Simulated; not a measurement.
# TbIn2O4Cl, PBE: a self-consistent calculation at fixed positions

Program: an electronic-structure code (development build), plane waves with its own PAW datasets. The cell is a known structure type with other elements put in, then strained and with its atoms displaced. It was generated, and needn't be a real material.

## Input

Lengths are in Å, energies in eV and positions fractional. Keys for the starting density, mixing and convergence are left out.

```yaml
crystal:
  lattice:
    - [3.800654, -0.044135, -0.039332]
    - [-0.044135, 3.847439, 0.15209]
    - [-0.090463, 0.349799, 9.001662]
  atoms:
    - { symbol: Tb, position: [0.981565, 0.962051, 0.9902] }
    - { symbol: In, position: [0.495232, 0.459762, 0.701423] }
    - { symbol: In, position: [0.503329, 0.535608, 0.275633] }
    - { symbol: O, position: [0.530179, 0.018379, 0.830841] }
    - { symbol: O, position: [0.996895, 0.500232, 0.839426] }
    - { symbol: O, position: [0.487192, 0.00184, 0.175549] }
    - { symbol: O, position: [0.992983, 0.475338, 0.163991] }
    - { symbol: Cl, position: [0.030932, 0.022328, 0.493867] }
kpoints:
  mp_grid: { grid: [5, 5, 2], shift: [0.5, 0.0, 0.5] }
magnetization:
  spin_polarized: false
scf:
  occupations: { method: fermi_dirac }
  lower_state_search: "off"
hamiltonian:
  pseudopotentials: { kind: paw }
  xc: pbe
basis:
  ecutwfc: 420
```

## Result

- Free energy: -24486.2507 eV per cell, -3060.7813 eV per atom (its zero depends on the PAW datasets)
- Energy extrapolated to zero smearing: -24485.9153 eV per cell
- Valence electrons: 76
- k-points at the start of the run: 25
- Spin: not polarised

Electrons near each atom are the smooth valence density's integral over a sphere (radii in Å: Tb 1.40, In 1.40, O 0.95, Cl 1.28). The spheres may overlap, only waves up to 11 Å⁻¹ are summed, and the values aren't ionic charges.

| Atom | Electrons |
|---|---|
| Tb 1 | 16.83 |
| In 2 | 11.39 |
| In 3 | 11.57 |
| O 4 | 5.66 |
| O 5 | 5.60 |
| O 6 | 5.65 |
| O 7 | 5.62 |
| Cl 8 | 6.12 |

Long-wave Fourier components of the smooth valence density, as its integral over the cell times exp(-iG·r), in electrons:

| h k l | d, Å | Re | Im |
|---|---|---|---|
| 0 0 1 | 8.980 | 17.3 | 0.26 |
| 0 0 2 | 4.490 | -8.50 | 0.03 |
| 0 1 0 | 3.838 | 0.58 | 0.88 |
| 1 0 0 | 3.799 | 0.39 | 1.46 |
| 0 1 1 | 3.633 | 15.2 | 4.18 |
| 1 0 -1 | 3.523 | 13.9 | 1.82 |
| 1 0 1 | 3.475 | 12.3 | 3.77 |
| 0 1 -1 | 3.434 | 8.08 | 2.44 |
| 0 1 2 | 3.037 | 24.7 | 6.39 |
| 0 0 3 | 2.993 | -0.71 | 4.69 |
| 1 0 -2 | 2.928 | 29.6 | -3.13 |
| 1 0 2 | 2.873 | 26.8 | 3.72 |
| 0 1 -2 | 2.811 | 27.0 | -0.68 |
| 1 -1 0 | 2.730 | 10.3 | -1.32 |

This state isn't known to be the ground state.
